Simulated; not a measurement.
# S8Pd2P2Na2, PBE: a self-consistent calculation at fixed positions

Program: an electronic-structure code (development build), plane waves with its own PAW datasets. The cell is strained, with displaced atoms. It was generated, and needn't be a real material.

## Input

Lengths are in Å, energies in eV and positions fractional. Keys for the starting density, mixing and convergence are left out.

```yaml
crystal:
  lattice:
    - [0.074658, 7.395598, 0.011523]
    - [7.412865, 0.074658, 0.064074]
    - [3.69014, 3.725485, -6.007736]
  atoms:
    - { symbol: S, position: [0.295428, 0.48165, 0.725933] }
    - { symbol: S, position: [0.507291, 0.999812, 0.714907] }
    - { symbol: S, position: [0.994812, 0.788786, 0.707095] }
    - { symbol: S, position: [0.805937, 0.288427, 0.703601] }
    - { symbol: S, position: [0.207453, 0.72764, 0.283818] }
    - { symbol: S, position: [0.006235, 0.211291, 0.280992] }
    - { symbol: S, position: [0.501521, 0.004744, 0.289547] }
    - { symbol: S, position: [0.697867, 0.519477, 0.288392] }
    - { symbol: Pd, position: [0.993638, 0.507413, 0.995521] }
    - { symbol: Pd, position: [0.463514, 0.972887, 0.034737] }
    - { symbol: P, position: [0.264554, 0.754731, 0.486267] }
    - { symbol: P, position: [0.744212, 0.21996, 0.51304] }
    - { symbol: Na, position: [0.251797, 0.24582, 0.52475] }
    - { symbol: Na, position: [0.740983, 0.731931, 0.487348] }
kpoints:
  mp_grid: { grid: [3, 3, 3], shift: [0.0, 0.0, 0.5] }
magnetization:
  spin_polarized: false
scf:
  occupations: { method: fermi_dirac }
  lower_state_search: "off"
hamiltonian:
  pseudopotentials: { kind: paw }
  xc: pbe
basis:
  ecutwfc: 420
```

## Result

- Free energy: -25652.0301 eV per cell, -1832.2879 eV per atom (its zero depends on the PAW datasets)
- Energy extrapolated to zero smearing: -25652.0286 eV per cell
- Valence electrons: 112
- k-points at the start of the run: 14
- Spin: not polarised

Electrons near each atom are the smooth valence density's integral over a sphere (radii in Å: S 1.32, Pd 1.40, P 1.39, Na 1.40). The spheres may overlap, only waves up to 11 Å⁻¹ are summed, and the values aren't ionic charges.

| Atom | Electrons |
|---|---|
| S 1 | 5.41 |
| S 2 | 5.79 |
| S 3 | 5.53 |
| S 4 | 5.42 |
| S 5 | 5.96 |
| S 6 | 5.55 |
| S 7 | 5.62 |
| S 8 | 5.34 |
| Pd 9 | 17.51 |
| Pd 10 | 17.75 |
| P 11 | 5.85 |
| P 12 | 5.91 |
| Na 13 | 8.18 |
| Na 14 | 8.20 |

Long-wave Fourier components of the smooth valence density, as the integral over the cell of the density times exp(-iG·r), in electrons:

| h k l | d, Å | Re | Im |
|---|---|---|---|
| 0 1 0 | 6.368 | 0.35 | 3.50 |
| 1 0 0 | 6.316 | -0.52 | -2.89 |
| 1 0 1 | 6.300 | 1.74 | 0.53 |
| 0 1 1 | 6.270 | 3.00 | -0.93 |
| 0 0 1 | 6.045 | -0.85 | -2.45 |
| 1 1 1 | 5.288 | -36.2 | -2.89 |
| 1 -1 0 | 5.183 | -33.5 | -2.16 |
| 1 1 0 | 4.009 | -33.9 | -6.74 |
| 1 -1 1 | 3.954 | -35.0 | 1.68 |
| 1 1 2 | 3.952 | -33.7 | -0.44 |
| 1 -1 -1 | 3.915 | -33.0 | -4.27 |
| 0 2 1 | 3.705 | 37.9 | 3.08 |
| 2 0 1 | 3.697 | 36.4 | 4.65 |
| 0 1 -1 | 3.567 | -3.97 | 6.11 |

This state isn't known to be the ground state.
